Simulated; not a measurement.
# Sn2Cd2P4, r2SCAN: a self-consistent calculation at fixed positions

Program: an electronic-structure code (development build), plane waves with its own PAW datasets. The cell is a crystal's, with a point defect. It was generated, and needn't be a real material.

## Input

Lengths are in Å, energies in eV and positions fractional. Keys for the starting density, mixing and convergence are left out.

```yaml
crystal:
  lattice:
    - [-0.106635, 5.747199, 0.045424]
    - [6.049495, -0.106635, -0.022923]
    - [2.992933, 2.777672, -5.559268]
  atoms:
    - { symbol: Sn, position: [0.521208, 0.498803, 0.96353] }
    - { symbol: Sn, position: [0.238471, 0.761775, 0.519795] }
    - { symbol: Cd, position: [0.015084, 0.972516, 0.012743] }
    - { symbol: P, position: [0.767806, 0.273711, 0.484004] }
    - { symbol: P, position: [0.348208, 0.392018, 0.767638] }
    - { symbol: Cd, position: [0.602748, 0.127648, 0.218298] }
    - { symbol: P, position: [0.861856, 0.860074, 0.747664] }
    - { symbol: P, position: [0.193205, 0.615408, 0.238885] }
kpoints:
  mp_grid: { grid: [4, 4, 3], shift: [0.0, 0.0, 0.5] }
magnetization:
  spin_polarized: false
scf:
  occupations: { method: fermi_dirac, width: 0.0452 }
  lower_state_search: "off"
hamiltonian:
  pseudopotentials: { kind: paw }
  xc: r2scan
basis:
  ecutwfc: 500
```

## Result

- Free energy: -31646.2099 eV per cell, -3955.7762 eV per atom (its zero depends on the PAW datasets)
- Energy extrapolated to zero smearing: -31646.2048 eV per cell
- Valence electrons: 88
- k-points at the start of the run: 26
- Spin: not polarised

Electrons near each atom are the smooth valence density's integral over a sphere (radii in Å: Sn 1.40, Cd 1.40, P 1.39). The spheres may overlap, only waves up to 11 Å⁻¹ are summed, and the values aren't ionic charges.

| Atom | Electrons |
|---|---|
| Sn 1 | 12.82 |
| Sn 2 | 12.56 |
| Cd 3 | 18.83 |
| P 4 | 4.08 |
| P 5 | 4.74 |
| Cd 6 | 19.14 |
| P 7 | 4.64 |
| P 8 | 4.51 |

Long-wave Fourier components of the smooth valence density, as the integral over the cell of the density times exp(-iG·r), in electrons:

| h k l | d, Å | Re | Im |
|---|---|---|---|
| 0 0 1 | 5.570 | 17.7 | -11.3 |
| 0 1 1 | 5.330 | -4.44 | -21.0 |
| 0 1 0 | 5.298 | 14.8 | 1.08 |
| 1 0 0 | 5.137 | -5.14 | -1.02 |
| 1 0 1 | 5.074 | 10.4 | 17.6 |
| 1 -1 0 | 4.242 | -0.09 | -7.64 |
| 1 1 1 | 4.091 | 25.2 | 6.54 |
| 1 -1 -1 | 3.401 | 32.5 | -24.6 |
| 1 -1 1 | 3.348 | 28.8 | 16.2 |
| 1 1 0 | 3.307 | 32.3 | 19.9 |
| 1 1 2 | 3.288 | 39.7 | -19.3 |
| 0 1 2 | 3.174 | -1.52 | 6.32 |
| 0 1 -1 | 3.154 | 16.3 | 4.93 |
| 1 0 -1 | 3.140 | -4.72 | 0.27 |

This state isn't known to be the ground state.
